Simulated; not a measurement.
# ThB6, PBEsol with spin-orbit coupling: a self-consistent calculation at fixed positions

Program: an electronic-structure code (development build), plane waves with its own PAW datasets. The cell matches entry 1009032 of the Crystallography Open Database, at 1.025 times its volume per atom.

## Input

Lengths are in Å, energies in eV and positions fractional. Keys for the starting density, mixing and convergence are left out.

```yaml
crystal:
  lattice:
    - [4.147404, 0.0, 0.0]
    - [0.0, 4.147404, 0.0]
    - [0.0, 0.0, 4.147404]
  atoms:
    - { symbol: Th, position: [0.5, 0.5, 0.5] }
    - { symbol: B, position: [0.293, 0.0, 0.0] }
    - { symbol: B, position: [0.0, 0.293, 0.0] }
    - { symbol: B, position: [0.707, 0.0, 0.0] }
    - { symbol: B, position: [0.0, 0.707, 0.0] }
    - { symbol: B, position: [0.0, 0.0, 0.293] }
    - { symbol: B, position: [0.0, 0.0, 0.707] }
kpoints:
  mp_grid: { grid: [4, 4, 4], shift: [0.0, 0.0, 0.0] }
magnetization:
  noncollinear: true
  spin_orbit: true
scf:
  occupations: { method: fermi_dirac, width: 0.0176 }
hamiltonian:
  pseudopotentials: { kind: paw_fr }
  xc: pbesol
basis:
  ecutwfc: 420
```

## Result

- Free energy: -14046.8652 eV per cell, -2006.6950 eV per atom (its zero depends on the PAW datasets)
- Energy extrapolated to zero smearing: -14046.8642 eV per cell
- Valence electrons: 30
- k-points at the start of the run: 10
- Spin: spinor wavefunctions, with every site's spin moment under 0.01 μB

Electrons near each atom are the smooth valence density's integral over a sphere (radii in Å: Th 1.40, B 1.15). The spheres may overlap, only waves up to 11 Å⁻¹ are summed, and the values aren't ionic charges.

| Atom | Electrons |
|---|---|
| Th 1 | 8.49 |
| B 2 | 3.66 |
| B 3 | 3.66 |
| B 4 | 3.66 |
| B 5 | 3.66 |
| B 6 | 3.66 |
| B 7 | 3.66 |

Long-wave Fourier components of the smooth valence density, as its integral over the cell times exp(-iG·r), in electrons:

| h k l | d, Å | Re | Im |
|---|---|---|---|
| 0 0 1 | 4.147 | 0.69 | 0.00 |
| 0 1 0 | 4.147 | 0.69 | 0.00 |
| 1 0 0 | 4.147 | 0.69 | 0.00 |
| 0 1 1 | 2.933 | 4.89 | 0.00 |
| 0 1 -1 | 2.933 | 4.89 | 0.00 |
| 1 0 1 | 2.933 | 4.89 | 0.00 |
| 1 0 -1 | 2.933 | 4.89 | 0.00 |
| 1 1 0 | 2.933 | 4.89 | 0.00 |
| 1 -1 0 | 2.933 | 4.89 | 0.00 |
| 1 1 1 | 2.394 | -3.66 | 0.00 |
| 1 1 -1 | 2.394 | -3.66 | 0.00 |
| 1 -1 1 | 2.394 | -3.66 | 0.00 |
| 1 -1 -1 | 2.394 | -3.66 | 0.00 |
| 0 0 2 | 2.074 | 2.74 | 0.00 |

This state isn't known to be the ground state.
